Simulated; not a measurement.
# ReO6MgSr2, a composed functional: a self-consistent calculation at fixed positions

Program: an electronic-structure code (development build), plane waves with its own PAW datasets. The cell is a slab in vacuum. It was generated, and needn't be a real material.

## Input

Lengths are in Å, energies in eV and positions fractional. Keys for the starting density, mixing and convergence are left out.

```yaml
crystal:
  lattice:
    - [5.654584, 0.0, 0.0]
    - [0.196067, -5.497795, 0.0]
    - [0.0, 0.0, 19.29583214]
  atoms:
    - { symbol: Re, position: [0.590183, 0.36322, 0.54782349] }
    - { symbol: O, position: [0.861326, 0.613033, 0.54860035] }
    - { symbol: O, position: [0.321566, 0.600753, 0.55949036] }
    - { symbol: O, position: [0.350243, 0.085354, 0.55232894] }
    - { symbol: O, position: [0.891269, 0.140314, 0.54116762] }
    - { symbol: Mg, position: [0.094435, 0.908289, 0.54629203] }
    - { symbol: O, position: [0.62434, 0.342263, 0.4600792] }
    - { symbol: O, position: [0.09835, 0.848946, 0.4481351] }
    - { symbol: Sr, position: [0.628626, 0.853276, 0.44050964] }
    - { symbol: Sr, position: [0.091083, 0.403109, 0.44999717] }
kpoints:
  mp_grid: { grid: [3, 4, 1], shift: [0.0, 0.0, 0.0] }
magnetization:
  spin_polarized: false
scf:
  occupations: { method: fermi_dirac }
  lower_state_search: "off"
hamiltonian:
  pseudopotentials: { kind: paw }
  xc: { exchange: r2scan, correlation: pbesol }
efield:
  axis: 3
  dipole_correction: true
basis:
  ecutwfc: 500
```

## Result

- Free energy: -23366.8557 eV per cell, -2336.6856 eV per atom (its zero depends on the PAW datasets)
- Energy extrapolated to zero smearing: -23366.7531 eV per cell
- Valence electrons: 81
- k-points at the start of the run: 7
- Spin: not polarised

Electrons near each atom are the smooth valence density's integral over a sphere (radii in Å: Re 1.40, O 0.95, Mg 1.40, Sr 1.40). The spheres may overlap, only waves up to 11 Å⁻¹ are summed, and the values aren't ionic charges.

| Atom | Electrons |
|---|---|
| Re 1 | 14.13 |
| O 2 | 5.63 |
| O 3 | 5.62 |
| O 4 | 5.68 |
| O 5 | 5.78 |
| Mg 6 | 10.92 |
| O 7 | 5.89 |
| O 8 | 5.64 |
| Sr 9 | 7.95 |
| Sr 10 | 8.05 |

Long-wave Fourier components of the smooth valence density, as its integral over the cell times exp(-iG·r), in electrons:

| h k l | d, Å | Re | Im |
|---|---|---|---|
| 0 0 1 | 19.296 | -76.0 | 4.82 |
| 0 0 2 | 9.648 | 62.4 | -9.34 |
| 0 0 3 | 6.432 | -42.9 | 13.0 |
| 1 0 0 | 5.651 | 1.42 | 1.67 |
| 0 1 0 | 5.498 | -2.08 | -2.76 |
| 1 0 1 | 5.423 | -0.37 | -3.02 |
| 1 0 -1 | 5.423 | -2.68 | -0.43 |
| 0 1 1 | 5.287 | 4.14 | 2.17 |
| 0 1 -1 | 5.287 | -0.27 | 3.69 |
| 1 0 2 | 4.876 | -0.27 | 4.07 |
| 1 0 -2 | 4.876 | 3.84 | -0.33 |
| 0 0 4 | 4.824 | 21.3 | -15.3 |
| 0 1 2 | 4.777 | -5.44 | -2.20 |
| 0 1 -2 | 4.777 | 2.33 | -4.49 |

This state isn't known to be the ground state.
